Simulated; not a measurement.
# O6Ti2Ni2, r2SCAN: a self-consistent calculation at fixed positions

Program: an electronic-structure code (development build), plane waves with its own PAW datasets. The cell matches entry 1535271 of the Crystallography Open Database, at 0.992 times its volume per atom.

## Input

Lengths are in Å, energies in eV and positions fractional. Keys for the starting density, mixing and convergence are left out.

```yaml
crystal:
  lattice:
    - [2.32443, -4.453789, 0.0]
    - [0.0, 2.83345, -4.148589]
    - [3.104697, 4.453789, 0.0]
  atoms:
    - { symbol: O, position: [0.53, 0.785, 0.67] }
    - { symbol: O, position: [0.215, 0.075, 0.67] }
    - { symbol: O, position: [0.925, 0.47, 0.67] }
    - { symbol: O, position: [0.47, 0.215, 0.33] }
    - { symbol: O, position: [0.785, 0.925, 0.33] }
    - { symbol: O, position: [0.075, 0.53, 0.33] }
    - { symbol: Ti, position: [0.142, 0.858, 0.426] }
    - { symbol: Ti, position: [0.858, 0.142, 0.574] }
    - { symbol: Ni, position: [0.352, 0.648, 0.056] }
    - { symbol: Ni, position: [0.648, 0.352, 0.944] }
kpoints:
  mp_grid: { grid: [4, 4, 4], shift: [0.0, 0.0, 0.5] }
magnetization:
  spin_polarized: false
scf:
  occupations: { method: fermi_dirac, width: 0.0548 }
  lower_state_search: "off"
hamiltonian:
  pseudopotentials: { kind: paw }
  xc: r2scan
basis:
  ecutwfc: 500
```

## Result

- Free energy: -20110.9161 eV per cell, -2011.0916 eV per atom (its zero depends on the PAW datasets)
- Energy extrapolated to zero smearing: -20110.8745 eV per cell
- Valence electrons: 96
- k-points at the start of the run: 12
- Spin: not polarised

Electrons near each atom are the smooth valence density's integral over a sphere (radii in Å: O 0.95, Ti 1.40, Ni 1.38). The spheres may overlap, only waves up to 11 Å⁻¹ are summed, and the values aren't ionic charges.

| Atom | Electrons |
|---|---|
| O 1 | 5.83 |
| O 2 | 5.83 |
| O 3 | 5.83 |
| O 4 | 5.83 |
| O 5 | 5.83 |
| O 6 | 5.83 |
| Ti 7 | 13.41 |
| Ti 8 | 13.41 |
| Ni 9 | 17.14 |
| Ni 10 | 17.14 |

Long-wave Fourier components of the smooth valence density, as its integral over the cell times exp(-iG·r), in electrons:

| h k l | d, Å | Re | Im |
|---|---|---|---|
| 0 0 1 | 4.589 | -2.79 | 0.00 |
| 0 1 0 | 4.149 | -5.89 | 0.00 |
| 1 -1 -1 | 4.149 | -5.89 | 0.00 |
| 1 0 0 | 4.149 | -5.89 | 0.00 |
| 0 1 1 | 3.678 | -15.4 | 0.00 |
| 1 0 -1 | 3.678 | -15.4 | 0.00 |
| 1 -1 0 | 3.678 | -15.4 | 0.00 |
| 0 1 -1 | 2.699 | -31.6 | 0.00 |
| 1 0 1 | 2.699 | -31.6 | 0.00 |
| 1 -1 -2 | 2.699 | -31.6 | 0.00 |
| 1 1 0 | 2.512 | 25.6 | 0.00 |
| 1 -2 -1 | 2.512 | 25.6 | 0.00 |
| 2 -1 -1 | 2.512 | 25.6 | 0.00 |
| 0 1 2 | 2.327 | 0.11 | 0.00 |

This state isn't known to be the ground state.
